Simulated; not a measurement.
# O8Lu2V2, r2SCAN: a self-consistent calculation at fixed positions

Program: an electronic-structure code (development build), plane waves with its own PAW datasets. The cell is strained, with displaced atoms. It was generated, and needn't be a real material.

## Input

Lengths are in Å, energies in eV and positions fractional. Keys for the starting density, mixing and convergence are left out.

```yaml
crystal:
  lattice:
    - [-3.61946857, 3.50891408, 3.12631635]
    - [3.46140205, -3.48708292, 2.92258731]
    - [3.37092942, 3.23854377, -3.10159318]
  atoms:
    - { symbol: O, position: [0.51888325, 0.32261686, 0.19034859] }
    - { symbol: O, position: [0.08635589, 0.39754639, 0.31409571] }
    - { symbol: O, position: [0.17303697, 0.33888908, 0.82299335] }
    - { symbol: O, position: [0.09261927, 0.78850426, 0.67943468] }
    - { symbol: O, position: [0.21265191, 0.9025333, 0.32356406] }
    - { symbol: O, position: [0.64189966, 0.45414498, 0.78936717] }
    - { symbol: O, position: [0.57298116, 0.87474746, 0.69147548] }
    - { symbol: O, position: [0.65208644, 0.85094776, 0.18299729] }
    - { symbol: Lu, position: [0.9917389, 0.98735209, 0.99435167] }
    - { symbol: Lu, position: [0.75154619, 0.26880926, 0.50323217] }
    - { symbol: V, position: [0.50242733, 0.48823992, 0.99391532] }
    - { symbol: V, position: [0.25294008, 0.76089954, 0.4987168] }
kpoints:
  mp_grid: { grid: [4, 4, 4], shift: [0.0, 0.0, 0.0] }
magnetization:
  spin_polarized: false
scf:
  occupations: { method: gaussian, width: 0.0856 }
  lower_state_search: "off"
hamiltonian:
  pseudopotentials: { kind: paw }
  xc: r2scan
basis:
  ecutwfc: 500
```

## Result

- Free energy: -39883.5709 eV per cell, -3323.6309 eV per atom (its zero depends on the PAW datasets)
- Energy extrapolated to zero smearing: -39883.5709 eV per cell
- Valence electrons: 124
- k-points at the start of the run: 36
- Spin: not polarised

Electrons near each atom are the smooth valence density's integral over a sphere (radii in Å: O 0.95, Lu 1.40, V 1.40). The spheres may overlap, only waves up to 11 Å⁻¹ are summed, and the values aren't ionic charges.

| Atom | Electrons |
|---|---|
| O 1 | 5.92 |
| O 2 | 5.89 |
| O 3 | 6.01 |
| O 4 | 5.92 |
| O 5 | 6.16 |
| O 6 | 5.92 |
| O 7 | 6.00 |
| O 8 | 5.85 |
| Lu 9 | 23.02 |
| Lu 10 | 23.10 |
| V 11 | 16.55 |
| V 12 | 17.54 |

Long-wave Fourier components of the smooth valence density, as its integral over the cell times exp(-iG·r), in electrons:

| h k l | d, Å | Re | Im |
|---|---|---|---|
| 1 -1 0 | 4.973 | 0.81 | -4.60 |
| 1 0 -1 | 4.642 | 7.32 | -5.65 |
| 0 0 1 | 4.623 | -0.95 | 1.67 |
| 1 0 0 | 4.507 | 6.52 | 7.45 |
| 0 1 -1 | 4.488 | 10.8 | 8.16 |
| 0 1 0 | 4.408 | 6.52 | -6.95 |
| 1 -1 -1 | 3.406 | 59.1 | 0.52 |
| 1 -1 1 | 3.367 | 60.0 | 4.76 |
| 1 1 -1 | 3.021 | -2.94 | 4.53 |
| 2 -1 -1 | 2.839 | 0.53 | 1.97 |
| 2 -1 0 | 2.797 | 3.83 | -2.89 |
| 1 -2 1 | 2.734 | 0.36 | 3.23 |
| 1 -2 0 | 2.726 | 6.73 | -2.51 |
| 1 0 -2 | 2.700 | 2.56 | 1.54 |

This state isn't known to be the ground state.
